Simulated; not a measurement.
# Cl2Mn, B3LYP5: a self-consistent calculation at fixed positions

Program: an electronic-structure code (development build), plane waves with its own PAW datasets. The cell is a known structure type with other elements put in, at an estimated volume. It was generated, and needn't be a real material.

## Input

Lengths are in Å, energies in eV and positions fractional. Keys for the starting density, mixing and convergence are left out.

```yaml
crystal:
  lattice:
    - [3.348569, 0.0, 0.0]
    - [-1.674284, 2.899948, 0.0]
    - [-1.674284, 0.966649, 6.396143]
  atoms:
    - { symbol: Cl, position: [0.421, 0.579, 0.263] }
    - { symbol: Mn, position: [0.0, 0.0, 0.0], spin: 4.5 }
    - { symbol: Cl, position: [0.246, 0.754, 0.738] }
kpoints:
  mp_grid: { grid: [4, 4, 2], shift: [0, 0, 0] }
magnetization:
  spin_polarized: true
scf:
  occupations: { method: gaussian, width: 0.0947 }
hamiltonian:
  pseudopotentials: { kind: paw }
  xc: b3lyp5
basis:
  ecutwfc: 420
```

## Result

The hybrid ran on the mesh above. Its free energy and density were then corrected to a 6×6×3 mesh, by adding the change that a BLYP run showed between the two meshes.

- Free energy: -6071.8909 eV per cell, -2023.9636 eV per atom (its zero depends on the PAW datasets)
- Valence electrons: 29
- k-points at the start of the run: 14
- Spin: collinear
- Total spin moment of the cell: about 5.0 μB

Electrons near each atom are the smooth valence density's integral over a sphere (radii in Å: Cl 1.28, Mn 1.40). The spheres may overlap, only waves up to 11 Å⁻¹ are summed, and the values aren't ionic charges. The spin moments are the program's own, from other spheres that don't overlap.

| Atom | Electrons | Spin moment, μB |
|---|---|---|
| Cl 1 | 6.27 | 0.12 |
| Mn 2 | 13.89 | 4.44 |
| Cl 3 | 6.27 | 0.12 |

Long-wave Fourier components of the smooth valence density, as its integral over the cell times exp(-iG·r), in electrons:

| h k l | d, Å | Re | Im |
|---|---|---|---|
| 0 0 1 | 6.396 | 12.5 | 0.00 |
| 0 0 2 | 3.198 | 3.00 | 0.05 |
| 0 1 0 | 2.867 | 7.23 | 4.92 |
| 1 0 0 | 2.867 | 7.23 | -4.92 |
| 1 -1 -1 | 2.867 | 7.23 | 4.92 |
| 0 1 1 | 2.776 | 8.43 | 2.55 |
| 1 -1 0 | 2.776 | 8.43 | 2.55 |
| 1 0 -1 | 2.776 | 8.43 | -2.55 |
| 0 1 -1 | 2.482 | 10.6 | -2.46 |
| 1 0 1 | 2.482 | 10.6 | 2.46 |
| 1 -1 -2 | 2.482 | 10.6 | -2.46 |
| 0 1 2 | 2.314 | 10.6 | -3.38 |
| 1 0 -2 | 2.314 | 10.6 | 3.38 |
| 1 -1 1 | 2.314 | 10.6 | -3.38 |

This state isn't known to be the ground state.
